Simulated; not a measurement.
# Ca3GeO, a composed functional: a self-consistent calculation at fixed positions

Program: an electronic-structure code (development build), plane waves with its own PAW datasets. The cell is strained, with displaced atoms. It was generated, and needn't be a real material.

## Input

Lengths are in Å, energies in eV and positions fractional. Keys for the starting density, mixing and convergence are left out.

```yaml
crystal:
  lattice:
    - [4.775964, -0.001236, 0.022239]
    - [-0.001236, 4.805848, 0.047836]
    - [0.022239, 0.047836, 4.732943]
  atoms:
    - { symbol: Ca, position: [0.51642, 0.051134, 0.991102] }
    - { symbol: Ca, position: [0.978519, 0.52641, 0.929003] }
    - { symbol: Ca, position: [0.065174, 0.016597, 0.544144] }
    - { symbol: Ge, position: [0.500387, 0.513442, 0.504141] }
    - { symbol: O, position: [0.988939, 0.991099, 0.998627] }
kpoints:
  mp_grid: { grid: [2, 2, 2], shift: [0, 0, 0] }
magnetization:
  spin_polarized: false
scf:
  occupations: { method: fermi_dirac }
hamiltonian:
  pseudopotentials: { kind: paw }
  xc: { exchange: pbe, correlation: pbe, exx: { coeff: 0.231 } }
basis:
  ecutwfc: 420
```

## Result

The hybrid ran on the mesh above. Its free energy and density were then corrected to a 4×4×4 mesh, by adding the change that a PBE run showed between the two meshes.

- Free energy: -10321.0519 eV per cell, -2064.2104 eV per atom (its zero depends on the PAW datasets)
- Valence electrons: 50
- k-points at the start of the run: 8
- Spin: not polarised

Electrons near each atom are the smooth valence density's integral over a sphere (radii in Å: Ca 1.40, Ge 1.40, O 0.95). The spheres may overlap, only waves up to 11 Å⁻¹ are summed, and the values aren't ionic charges.

| Atom | Electrons |
|---|---|
| Ca 1 | 8.49 |
| Ca 2 | 8.53 |
| Ca 3 | 8.57 |
| Ge 4 | 12.89 |
| O 5 | 5.71 |

Long-wave Fourier components of the smooth valence density, as its integral over the cell times exp(-iG·r), in electrons:

| h k l | d, Å | Re | Im |
|---|---|---|---|
| 0 1 0 | 4.805 | 0.62 | -0.58 |
| 1 0 0 | 4.776 | 0.26 | -0.80 |
| 0 0 1 | 4.732 | 0.46 | 6.11 |
| 0 1 1 | 3.406 | 9.62 | -1.82 |
| 1 -1 0 | 3.388 | 9.31 | -4.06 |
| 1 1 0 | 3.386 | 8.88 | -0.53 |
| 1 0 1 | 3.377 | 9.53 | 7.61 |
| 1 0 -1 | 3.346 | 8.94 | 0.47 |
| 0 1 -1 | 3.338 | 9.85 | -0.13 |
| 1 1 1 | 2.781 | -18.2 | 5.16 |
| 1 -1 -1 | 2.765 | -20.3 | -0.94 |
| 1 -1 1 | 2.745 | -17.9 | -2.46 |
| 1 1 -1 | 2.727 | -18.9 | 6.99 |
| 0 2 0 | 2.403 | 24.4 | -6.08 |

This state isn't known to be the ground state.
